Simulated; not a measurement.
# Na2H2F4, a composed functional: a self-consistent calculation at fixed positions

Program: an electronic-structure code (development build), plane waves with its own PAW datasets. The cell is a slab in vacuum. It was generated, and needn't be a real material.

## Input

Lengths are in Å, energies in eV and positions fractional. Keys for the starting density, mixing and convergence are left out.

```yaml
crystal:
  lattice:
    - [3.555952, 0.0, 0.0]
    - [-1.776601, 3.073771, 0.0]
    - [0.0, 0.0, 20.65458]
  atoms:
    - { symbol: Na, position: [0.886725, 0.128962, 0.083597] }
    - { symbol: Na, position: [0.546278, 0.439073, 0.315988] }
    - { symbol: H, position: [0.20292, 0.778229, 0.199956] }
    - { symbol: H, position: [0.878335, 0.103001, 0.430112] }
    - { symbol: F, position: [0.217301, 0.782757, 0.136491] }
    - { symbol: F, position: [0.882631, 0.107491, 0.368572] }
    - { symbol: F, position: [0.541874, 0.45483, 0.031673] }
    - { symbol: F, position: [0.216929, 0.778446, 0.261477] }
kpoints:
  mp_grid: { grid: [6, 6, 1], shift: [0.0, 0.0, 0.0] }
magnetization:
  spin_polarized: false
scf:
  occupations: { method: fermi_dirac, width: 0.0379 }
  lower_state_search: "off"
hamiltonian:
  pseudopotentials: { kind: paw }
  xc:
    exchange: { pbe: { weight: 1.0, kappa: 1.199, mu: 0.1719 } }
    correlation: pbesol
basis:
  ecutwfc: 420
```

## Result

- Free energy: -6226.2801 eV per cell, -778.2850 eV per atom (its zero depends on the PAW datasets)
- Energy extrapolated to zero smearing: -6226.2594 eV per cell
- Valence electrons: 48
- k-points at the start of the run: 20
- Spin: not polarised

Electrons near each atom are the smooth valence density's integral over a sphere (radii in Å: Na 1.40, H 0.66, F 0.96). The spheres may overlap, only waves up to 11 Å⁻¹ are summed, and the values aren't ionic charges.

| Atom | Electrons |
|---|---|
| Na 1 | 8.38 |
| Na 2 | 8.36 |
| H 3 | 0.60 |
| H 4 | 0.50 |
| F 5 | 6.69 |
| F 6 | 6.66 |
| F 7 | 6.55 |
| F 8 | 6.72 |

Long-wave Fourier components of the smooth valence density, as its integral over the cell times exp(-iG·r), in electrons:

| h k l | d, Å | Re | Im |
|---|---|---|---|
| 0 0 1 | 20.655 | 9.84 | -32.6 |
| 0 0 2 | 10.327 | -3.66 | -2.63 |
| 0 0 3 | 6.885 | 13.6 | -10.9 |
| 0 0 4 | 5.164 | -6.40 | -18.9 |
| 0 0 5 | 4.131 | -9.97 | -0.74 |
| 0 0 6 | 3.442 | -1.10 | 0.86 |
| 1 0 0 | 3.079 | 0.13 | 0.42 |
| 1 -1 0 | 3.078 | 0.57 | 0.99 |
| 0 1 0 | 3.074 | -0.05 | -1.26 |
| 1 0 1 | 3.045 | -3.47 | -2.52 |
| 1 0 -1 | 3.045 | 2.26 | -0.79 |
| 1 -1 1 | 3.044 | -1.75 | 2.03 |
| 1 -1 -1 | 3.044 | -0.10 | -3.59 |
| 0 1 1 | 3.040 | 1.08 | 0.35 |

This state isn't known to be the ground state.
